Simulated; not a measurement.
# Ge2H2Ta2, r2SCAN: a self-consistent calculation at fixed positions

Program: an electronic-structure code (development build), plane waves with its own PAW datasets. The cell is a known structure type with other elements put in, at an estimated volume. It was generated, and needn't be a real material.

## Input

Lengths are in Å, energies in eV and positions fractional. Keys for the starting density, mixing and convergence are left out.

```yaml
crystal:
  lattice:
    - [3.25253, 0.0, 0.0]
    - [0.0, 3.25253, 0.0]
    - [0.0, 0.0, 7.303551]
  atoms:
    - { symbol: Ge, position: [0.0, 0.0, 0.0] }
    - { symbol: Ge, position: [0.5, 0.5, 0.0] }
    - { symbol: H, position: [0.5, 0.0, 0.609] }
    - { symbol: H, position: [0.0, 0.5, 0.391] }
    - { symbol: Ta, position: [0.5, 0.0, 0.256] }
    - { symbol: Ta, position: [0.0, 0.5, 0.744] }
kpoints:
  mp_grid: { grid: [6, 6, 3], shift: [0.5, 0.5, 0.0] }
magnetization:
  spin_polarized: false
scf:
  occupations: { method: fermi_dirac }
  lower_state_search: "off"
hamiltonian:
  pseudopotentials: { kind: paw }
  xc: r2scan
basis:
  ecutwfc: 500
```

## Result

- Free energy: -28520.8881 eV per cell, -4753.4814 eV per atom (its zero depends on the PAW datasets)
- Energy extrapolated to zero smearing: -28520.8237 eV per cell
- Valence electrons: 56
- k-points at the start of the run: 12
- Spin: not polarised

Electrons near each atom are the smooth valence density's integral over a sphere (radii in Å: Ge 1.40, H 0.66, Ta 1.40). The spheres may overlap, only waves up to 11 Å⁻¹ are summed, and the values aren't ionic charges.

| Atom | Electrons |
|---|---|
| Ge 1 | 14.33 |
| Ge 2 | 14.33 |
| H 3 | 0.56 |
| H 4 | 0.56 |
| Ta 5 | 11.33 |
| Ta 6 | 11.33 |

Long-wave Fourier components of the smooth valence density, as its integral over the cell times exp(-iG·r), in electrons:

| h k l | d, Å | Re | Im |
|---|---|---|---|
| 0 0 1 | 7.304 | 23.7 | 0.00 |
| 0 0 2 | 3.652 | 5.70 | 0.00 |
| 0 1 1 | 2.971 | 0.00 | -12.2 |
| 0 1 -1 | 2.971 | 0.00 | 12.2 |
| 1 0 1 | 2.971 | 0.00 | 12.2 |
| 1 0 -1 | 2.971 | 0.00 | -12.2 |
| 0 0 3 | 2.434 | 18.2 | 0.00 |
| 0 1 2 | 2.429 | 0.00 | -0.62 |
| 0 1 -2 | 2.429 | 0.00 | 0.62 |
| 1 0 2 | 2.429 | 0.00 | 0.62 |
| 1 0 -2 | 2.429 | 0.00 | -0.62 |
| 1 1 0 | 2.300 | 6.53 | 0.00 |
| 1 -1 0 | 2.300 | 6.53 | 0.00 |
| 1 1 1 | 2.194 | 16.7 | 0.00 |

This state isn't known to be the ground state.
